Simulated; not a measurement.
# Zn4P4Ca2, PBE: a self-consistent calculation at fixed positions

Program: an electronic-structure code (development build), plane waves with its own PAW datasets. The cell is disordered. It was generated, and needn't be a real material.

## Input

Lengths are in Å, energies in eV and positions fractional. Keys for the starting density, mixing and convergence are left out.

```yaml
crystal:
  lattice:
    - [5.141914, -1.370588, 0.002917]
    - [-1.12685, 5.77664, 1.600304]
    - [-0.45426, -0.232578, 7.048694]
  atoms:
    - { symbol: Zn, position: [0.389833, 0.656177, 0.161421] }
    - { symbol: Zn, position: [0.557922, 0.058175, 0.880876] }
    - { symbol: Zn, position: [0.864285, 0.92429, 0.690302] }
    - { symbol: Zn, position: [0.969308, 0.346207, 0.414103] }
    - { symbol: P, position: [0.895371, 0.713102, 0.196783] }
    - { symbol: P, position: [0.360794, 0.829383, 0.615365] }
    - { symbol: P, position: [0.142305, 0.033622, 0.373715] }
    - { symbol: P, position: [0.764573, 0.499719, 0.932449] }
    - { symbol: Ca, position: [0.539882, 0.462915, 0.553286] }
    - { symbol: Ca, position: [0.15038, 0.242003, 0.965103] }
kpoints:
  mp_grid: { grid: [4, 4, 3], shift: [0.5, 0.5, 0.5] }
magnetization:
  spin_polarized: false
scf:
  occupations: { method: fermi_dirac }
  lower_state_search: "off"
hamiltonian:
  pseudopotentials: { kind: paw }
  xc: pbe
basis:
  ecutwfc: 420
```

## Result

- Free energy: -19933.0024 eV per cell, -1993.3002 eV per atom (its zero depends on the PAW datasets)
- Energy extrapolated to zero smearing: -19932.9300 eV per cell
- Valence electrons: 88
- k-points at the start of the run: 24
- Spin: not polarised

Electrons near each atom are the smooth valence density's integral over a sphere (radii in Å: Zn 1.40, P 1.39, Ca 1.40). The spheres may overlap, only waves up to 11 Å⁻¹ are summed, and the values aren't ionic charges.

| Atom | Electrons |
|---|---|
| Zn 1 | 11.16 |
| Zn 2 | 11.29 |
| Zn 3 | 11.30 |
| Zn 4 | 11.21 |
| P 5 | 4.46 |
| P 6 | 4.33 |
| P 7 | 4.50 |
| P 8 | 4.42 |
| Ca 9 | 8.57 |
| Ca 10 | 8.51 |

Long-wave Fourier components of the smooth valence density, as its integral over the cell times exp(-iG·r), in electrons:

| h k l | d, Å | Re | Im |
|---|---|---|---|
| 0 0 1 | 6.846 | -0.14 | 5.10 |
| 0 1 0 | 5.363 | 0.82 | -2.63 |
| 0 1 1 | 4.830 | 9.98 | 19.4 |
| 1 0 0 | 4.816 | -0.70 | 2.79 |
| 1 -1 0 | 4.706 | 4.27 | 13.8 |
| 1 -1 -1 | 4.201 | -10.1 | -2.68 |
| 1 0 1 | 4.047 | -22.1 | -10.2 |
| 1 0 -1 | 3.839 | 2.62 | -1.56 |
| 0 1 -1 | 3.797 | 2.93 | -16.2 |
| 1 -1 1 | 3.619 | 1.32 | 6.79 |
| 0 0 2 | 3.423 | 4.76 | 1.87 |
| 0 1 2 | 3.268 | 13.5 | -11.4 |
| 1 1 0 | 3.007 | 1.57 | -3.78 |
| 1 -1 -2 | 3.004 | -4.92 | 14.6 |

This state isn't known to be the ground state.
